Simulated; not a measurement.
# Ir2Mn2, a composed functional: a self-consistent calculation at fixed positions

Program: an electronic-structure code (development build), plane waves with its own PAW datasets. The cell is a known structure type with other elements put in, at an estimated volume. It was generated, and needn't be a real material.

## Input

Lengths are in Å, energies in eV and positions fractional. Keys for the starting density, mixing and convergence are left out.

```yaml
crystal:
  lattice:
    - [4.276966, 0.0, 0.0]
    - [0.0, 2.657532, 0.0]
    - [0.0, 0.0, 4.639094]
  atoms:
    - { symbol: Ir, position: [0.25, 0.5, 0.667], spin: 1.0 }
    - { symbol: Ir, position: [0.75, 0.5, 0.333], spin: 1.0 }
    - { symbol: Mn, position: [0.25, 0.0, 0.167], spin: 4.5 }
    - { symbol: Mn, position: [0.75, 0.0, 0.833], spin: 4.5 }
kpoints:
  mp_grid: { grid: [4, 7, 4], shift: [0, 0, 0] }
magnetization:
  spin_polarized: true
scf:
  occupations: { method: fermi_dirac, width: 0.0464 }
hamiltonian:
  pseudopotentials: { kind: paw }
  xc:
    exchange: hjs_pbesol
    correlation: pbesol
    exx: { coeff: 0.17, omega: 0.227 }
basis:
  ecutwfc: 420
```

## Result

- Free energy: -31396.3077 eV per cell, -7849.0769 eV per atom (its zero depends on the PAW datasets)
- Energy extrapolated to zero smearing: -31396.2978 eV per cell
- Valence electrons: 64
- k-points at the start of the run: 36
- Spin: collinear
- Total spin moment of the cell: about 0.0 μB

Electrons near each atom are the smooth valence density's integral over a sphere (radii in Å: Ir 1.40, Mn 1.40). The spheres may overlap, only waves up to 11 Å⁻¹ are summed, and the values aren't ionic charges. The spin moments are the program's own, from other spheres that don't overlap.

| Atom | Electrons | Spin moment, μB |
|---|---|---|
| Ir 1 | 16.31 | -0.01 |
| Ir 2 | 16.31 | 0.01 |
| Mn 3 | 14.78 | 3.59 |
| Mn 4 | 14.78 | -3.59 |

Long-wave Fourier components of the smooth valence density, as the integral over the cell of the density times exp(-iG·r), in electrons:

| h k l | d, Å | Re | Im |
|---|---|---|---|
| 0 0 1 | 4.639 | -0.79 | 0.00 |
| 1 0 1 | 3.144 | -0.43 | 0.00 |
| 1 0 -1 | 3.144 | 0.43 | 0.00 |
| 0 1 0 | 2.658 | 1.70 | 0.00 |
| 0 0 2 | 2.320 | -16.0 | 0.00 |
| 0 1 1 | 2.306 | 15.6 | 0.00 |
| 0 1 -1 | 2.306 | 15.6 | 0.00 |
| 2 0 0 | 2.139 | -28.6 | 0.00 |
| 1 0 2 | 2.039 | -23.2 | 0.00 |
| 1 0 -2 | 2.039 | 23.2 | 0.00 |
| 1 1 1 | 2.030 | -23.2 | 0.00 |
| 1 1 -1 | 2.030 | 23.2 | 0.00 |
| 1 -1 1 | 2.030 | -23.2 | 0.00 |
| 1 -1 -1 | 2.030 | 23.2 | 0.00 |

This state isn't known to be the ground state.
